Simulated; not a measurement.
# SeNa2, r2SCAN: a self-consistent calculation at fixed positions

Program: an electronic-structure code (development build), plane waves with its own PAW datasets. The cell matches entry 1011378 of the Crystallography Open Database, at 1.020 times its volume per atom.

## Input

Lengths are in Å, energies in eV and positions fractional. Keys for the starting density, mixing and convergence are left out.

```yaml
crystal:
  lattice:
    - [0.0, 3.427542, 3.427542]
    - [3.427542, 0.0, 3.427542]
    - [3.427542, 3.427542, 0.0]
  atoms:
    - { symbol: Se, position: [0.0, 0.0, 0.0] }
    - { symbol: Na, position: [0.25, 0.25, 0.25] }
    - { symbol: Na, position: [0.75, 0.75, 0.75] }
kpoints:
  mp_grid: { grid: [5, 5, 5], shift: [0.0, 0.0, 0.0] }
magnetization:
  spin_polarized: false
scf:
  occupations: { method: fermi_dirac, width: 0.023 }
  lower_state_search: "off"
hamiltonian:
  pseudopotentials: { kind: paw }
  xc: r2scan
basis:
  ecutwfc: 500
```

## Result

- Free energy: -8459.1461 eV per cell, -2819.7154 eV per atom (its zero depends on the PAW datasets)
- Energy extrapolated to zero smearing: -8459.1461 eV per cell
- Valence electrons: 34
- k-points at the start of the run: 10
- Spin: not polarised

Electrons near each atom are the smooth valence density's integral over a sphere (radii in Å: Se 1.40, Na 1.40). The spheres may overlap, only waves up to 11 Å⁻¹ are summed, and the values aren't ionic charges.

| Atom | Electrons |
|---|---|
| Se 1 | 15.08 |
| Na 2 | 8.25 |
| Na 3 | 8.25 |

Long-wave Fourier components of the smooth valence density, as its integral over the cell times exp(-iG·r), in electrons:

| h k l | d, Å | Re | Im |
|---|---|---|---|
| 0 0 1 | 3.958 | 12.8 | 0.00 |
| 0 1 0 | 3.958 | 12.8 | 0.00 |
| 1 0 0 | 3.958 | 12.8 | 0.00 |
| 1 1 1 | 3.958 | 12.8 | 0.00 |
| 0 1 1 | 3.428 | -2.09 | 0.00 |
| 1 0 1 | 3.428 | -2.09 | 0.00 |
| 1 1 0 | 3.428 | -2.09 | 0.00 |
| 0 1 -1 | 2.424 | 21.3 | 0.00 |
| 1 0 -1 | 2.424 | 21.3 | 0.00 |
| 1 1 2 | 2.424 | 21.3 | 0.00 |
| 1 2 1 | 2.424 | 21.3 | 0.00 |
| 1 -1 0 | 2.424 | 21.3 | 0.00 |
| 2 1 1 | 2.424 | 21.3 | 0.00 |
| 0 1 2 | 2.067 | 7.92 | 0.00 |

This state isn't known to be the ground state.
